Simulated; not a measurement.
# TbSrGe2Hg2Se8, a composed functional: a self-consistent calculation at fixed positions

Program: an electronic-structure code (development build), plane waves with its own PAW datasets. The cell is a crystal's, with a point defect. It was generated, and needn't be a real material.

## Input

Lengths are in Å, energies in eV and positions fractional. Keys for the starting density, mixing and convergence are left out.

```yaml
crystal:
  lattice:
    - [-10.71635, -0.043306, -0.183004]
    - [0.034573, -5.312501, 3.414917]
    - [0.077512, 5.240449, 3.298274]
  atoms:
    - { symbol: Tb, position: [0.010221, 0.224133, 0.217282] }
    - { symbol: Sr, position: [0.491518, 0.240546, 0.284461] }
    - { symbol: Ge, position: [0.736543, 0.516449, 0.962541] }
    - { symbol: Ge, position: [0.266075, 0.921932, 0.495258] }
    - { symbol: Hg, position: [0.753483, 0.85093, 0.509159] }
    - { symbol: Hg, position: [0.25819, 0.517464, 0.822701] }
    - { symbol: Se, position: [0.922531, 0.732312, 0.184883] }
    - { symbol: Se, position: [0.07495, 0.202001, 0.761508] }
    - { symbol: Se, position: [0.58093, 0.739129, 0.156702] }
    - { symbol: Se, position: [0.423566, 0.195073, 0.709768] }
    - { symbol: Se, position: [0.738753, 0.141862, 0.93144] }
    - { symbol: Se, position: [0.270822, 0.998428, 0.132758] }
    - { symbol: Se, position: [0.739877, 0.437209, 0.571232] }
    - { symbol: Se, position: [0.251094, 0.583578, 0.442749] }
kpoints:
  mp_grid: { grid: [2, 3, 3], shift: [0.0, 0.0, 0.5] }
magnetization:
  spin_polarized: false
scf:
  occupations: { method: gaussian, width: 0.2359 }
  lower_state_search: standard
hamiltonian:
  pseudopotentials: { kind: paw }
  xc: { exchange: r2scan, correlation: pbe }
total_charge: -1
basis:
  ecutwfc: 500
```

## Result

- Free energy: -93582.9498 eV per cell, -6684.4964 eV per atom (its zero depends on the PAW datasets)
- Energy extrapolated to zero smearing: -93582.8171 eV per cell
- Valence electrons: 226
- k-points at the start of the run: 10
- Spin: not polarised

Electrons near each atom are the smooth valence density's integral over a sphere (radii in Å: Tb 1.40, Sr 1.40, Ge 1.40, Hg 1.40, Se 1.40). The spheres may overlap, only waves up to 11 Å⁻¹ are summed, and the values aren't ionic charges.

| Atom | Electrons |
|---|---|
| Tb 1 | 16.67 |
| Sr 2 | 8.10 |
| Ge 3 | 13.40 |
| Ge 4 | 13.41 |
| Hg 5 | 18.68 |
| Hg 6 | 18.65 |
| Se 7 | 15.12 |
| Se 8 | 15.05 |
| Se 9 | 15.26 |
| Se 10 | 15.23 |
| Se 11 | 15.23 |
| Se 12 | 15.17 |
| Se 13 | 15.21 |
| Se 14 | 15.52 |

Long-wave Fourier components of the smooth valence density, as its integral over the cell times exp(-iG·r), in electrons:

| h k l | d, Å | Re | Im |
|---|---|---|---|
| 1 0 0 | 10.711 | 1.78 | -0.99 |
| 0 1 0 | 5.719 | -0.93 | -8.52 |
| 0 0 1 | 5.606 | -0.92 | -4.25 |
| 2 0 0 | 5.356 | -58.5 | 1.51 |
| 0 1 -1 | 5.275 | -36.2 | 2.90 |
| 1 -1 0 | 5.096 | 11.2 | 0.50 |
| 1 0 -1 | 5.035 | -1.66 | 19.4 |
| 1 1 0 | 4.995 | -10.1 | -14.5 |
| 1 0 1 | 4.901 | 11.7 | 1.37 |
| 1 1 -1 | 4.749 | 22.3 | -20.3 |
| 1 -1 1 | 4.716 | -6.69 | -0.05 |
| 2 -1 0 | 3.957 | 20.0 | 37.4 |
| 2 0 -1 | 3.938 | 16.2 | 22.5 |
| 2 1 0 | 3.863 | 11.1 | -25.2 |

This state isn't known to be the ground state.
